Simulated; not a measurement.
# Br6Ti2Hg2, a composed functional: a self-consistent calculation at fixed positions

Program: an electronic-structure code (development build), plane waves with its own PAW datasets. The cell is a known structure type with other elements put in, at an estimated volume. It was generated, and needn't be a real material.

## Input

Lengths are in Å, energies in eV and positions fractional. Keys for the starting density, mixing and convergence are left out.

```yaml
crystal:
  lattice:
    - [3.451219, 5.977685, 0.0]
    - [-3.451219, 5.977685, 0.0]
    - [-3.451219, 1.992557, 5.819951]
  atoms:
    - { symbol: Br, position: [0.665, 0.085, 0.75] }
    - { symbol: Br, position: [0.25, 0.915, 0.75] }
    - { symbol: Br, position: [0.835, 0.5, 0.75] }
    - { symbol: Br, position: [0.75, 0.085, 0.25] }
    - { symbol: Br, position: [0.335, 0.915, 0.25] }
    - { symbol: Br, position: [0.165, 0.5, 0.25] }
    - { symbol: Ti, position: [0.0, 0.0, 0.0] }
    - { symbol: Ti, position: [0.5, 0.0, 0.5] }
    - { symbol: Hg, position: [0.25, 0.5, 0.75] }
    - { symbol: Hg, position: [0.75, 0.5, 0.25] }
kpoints:
  mp_grid: { grid: [2, 2, 2], shift: [0, 0, 0] }
magnetization:
  spin_polarized: false
scf:
  occupations: { method: cold, width: 0.1094 }
hamiltonian:
  pseudopotentials: { kind: paw }
  xc:
    exchange: pbe
    correlation: pbe
    exx: { coeff: 0.344, omega: 0.167 }
basis:
  ecutwfc: 420
```

## Result

The hybrid ran on the mesh above. Its free energy and density were then corrected to a 3×4×3 mesh, by adding the change that a PBE run showed between the two meshes.

- Free energy: -49353.6552 eV per cell, -4935.3655 eV per atom (its zero depends on the PAW datasets)
- Valence electrons: 106
- k-points at the start of the run: 4
- Spin: not polarised

Electrons near each atom are the smooth valence density's integral over a sphere (radii in Å: Br 1.40, Ti 1.40, Hg 1.40). The spheres may overlap, only waves up to 11 Å⁻¹ are summed, and the values aren't ionic charges.

| Atom | Electrons |
|---|---|
| Br 1 | 6.20 |
| Br 2 | 6.20 |
| Br 3 | 6.20 |
| Br 4 | 6.20 |
| Br 5 | 6.20 |
| Br 6 | 6.20 |
| Ti 7 | 10.81 |
| Ti 8 | 10.81 |
| Hg 9 | 18.58 |
| Hg 10 | 18.58 |

Long-wave Fourier components of the smooth valence density, as its integral over the cell times exp(-iG·r), in electrons:

| h k l | d, Å | Re | Im |
|---|---|---|---|
| 0 1 0 | 4.932 | -7.02 | 0.00 |
| 1 0 -1 | 4.932 | -7.02 | 0.00 |
| 1 1 1 | 4.932 | -7.02 | 0.00 |
| 1 1 -1 | 3.525 | 38.9 | 0.00 |
| 0 1 2 | 3.525 | 38.9 | 0.00 |
| 1 0 1 | 3.525 | 38.9 | 0.00 |
| 1 -1 -1 | 3.451 | 34.9 | 0.00 |
| 1 2 1 | 3.451 | 34.9 | 0.00 |
| 2 1 0 | 3.451 | 34.9 | 0.00 |
| 1 2 0 | 2.969 | 10.5 | 0.00 |
| 1 -1 0 | 2.969 | -10.5 | 0.00 |
| 1 -1 -2 | 2.969 | 10.5 | 0.00 |
| 2 1 -1 | 2.969 | -10.5 | 0.00 |
| 1 2 2 | 2.969 | -10.5 | 0.00 |

This state isn't known to be the ground state.
